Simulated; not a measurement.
# PbBeS4Li2, Hartree-Fock: a self-consistent calculation at fixed positions

Program: an electronic-structure code (development build), plane waves with its own PAW datasets. The cell is a crystal's, with a point defect. It was generated, and needn't be a real material.

## Input

Lengths are in Å, energies in eV and positions fractional. Keys for the starting density, mixing and convergence are left out.

```yaml
crystal:
  lattice:
    - [-3.17496, 3.219759, 3.754422]
    - [3.290242, -3.222435, 3.853564]
    - [3.214925, 3.2624, -3.756672]
  atoms:
    - { symbol: Pb, position: [0.982515, 0.978434, 0.0057] }
    - { symbol: Be, position: [0.468701, 0.459954, 0.99843] }
    - { symbol: S, position: [0.460319, 0.470252, 0.585494] }
    - { symbol: S, position: [0.517516, 0.08592, 0.983294] }
    - { symbol: S, position: [0.859731, 0.896415, 0.370539] }
    - { symbol: S, position: [0.125683, 0.555444, 0.994916] }
    - { symbol: Li, position: [0.796488, 0.258085, 0.518442] }
    - { symbol: Li, position: [0.217092, 0.67047, 0.481544] }
kpoints:
  mp_grid: { grid: [2, 2, 3], shift: [0, 0, 0] }
magnetization:
  spin_polarized: false
scf:
  occupations: { method: fermi_dirac }
hamiltonian:
  pseudopotentials: { kind: paw }
  xc: hf
basis:
  ecutwfc: 420
```

## Result

The hybrid ran on the mesh above. Its free energy and density were then corrected to a 4×4×4 mesh, by adding the change that a PBE run showed between the two meshes.

- Free energy: -15821.8007 eV per cell, -1977.7251 eV per atom (its zero depends on the PAW datasets)
- Valence electrons: 46
- k-points at the start of the run: 8
- Spin: not polarised

Electrons near each atom are the smooth valence density's integral over a sphere (radii in Å: Pb 1.40, Be 1.31, S 1.32, Li 1.40). The spheres may overlap, only waves up to 11 Å⁻¹ are summed, and the values aren't ionic charges.

| Atom | Electrons |
|---|---|
| Pb 1 | 11.59 |
| Be 2 | 1.52 |
| S 3 | 5.30 |
| S 4 | 5.20 |
| S 5 | 5.35 |
| S 6 | 5.33 |
| Li 7 | 3.12 |
| Li 8 | 3.04 |

Long-wave Fourier components of the smooth valence density, as its integral over the cell times exp(-iG·r), in electrons:

| h k l | d, Å | Re | Im |
|---|---|---|---|
| 0 1 0 | 5.017 | 6.90 | 2.05 |
| 0 1 -1 | 4.936 | 8.14 | 4.49 |
| 1 0 0 | 4.931 | 7.64 | 0.56 |
| 1 0 -1 | 4.871 | 6.00 | 1.93 |
| 0 0 1 | 4.619 | 8.36 | -0.73 |
| 1 -1 0 | 4.563 | 7.40 | 2.24 |
| 1 1 -1 | 3.803 | -3.54 | 2.52 |
| 1 -1 -1 | 3.251 | 1.47 | -0.55 |
| 1 -1 1 | 3.241 | 2.52 | -3.10 |
| 1 1 0 | 2.966 | 10.1 | 10.2 |
| 0 2 -1 | 2.953 | 9.40 | -3.49 |
| 1 1 -2 | 2.906 | 11.0 | 9.50 |
| 2 0 -1 | 2.890 | 10.3 | -5.72 |
| 0 1 1 | 2.751 | 9.55 | -2.45 |

This state isn't known to be the ground state.
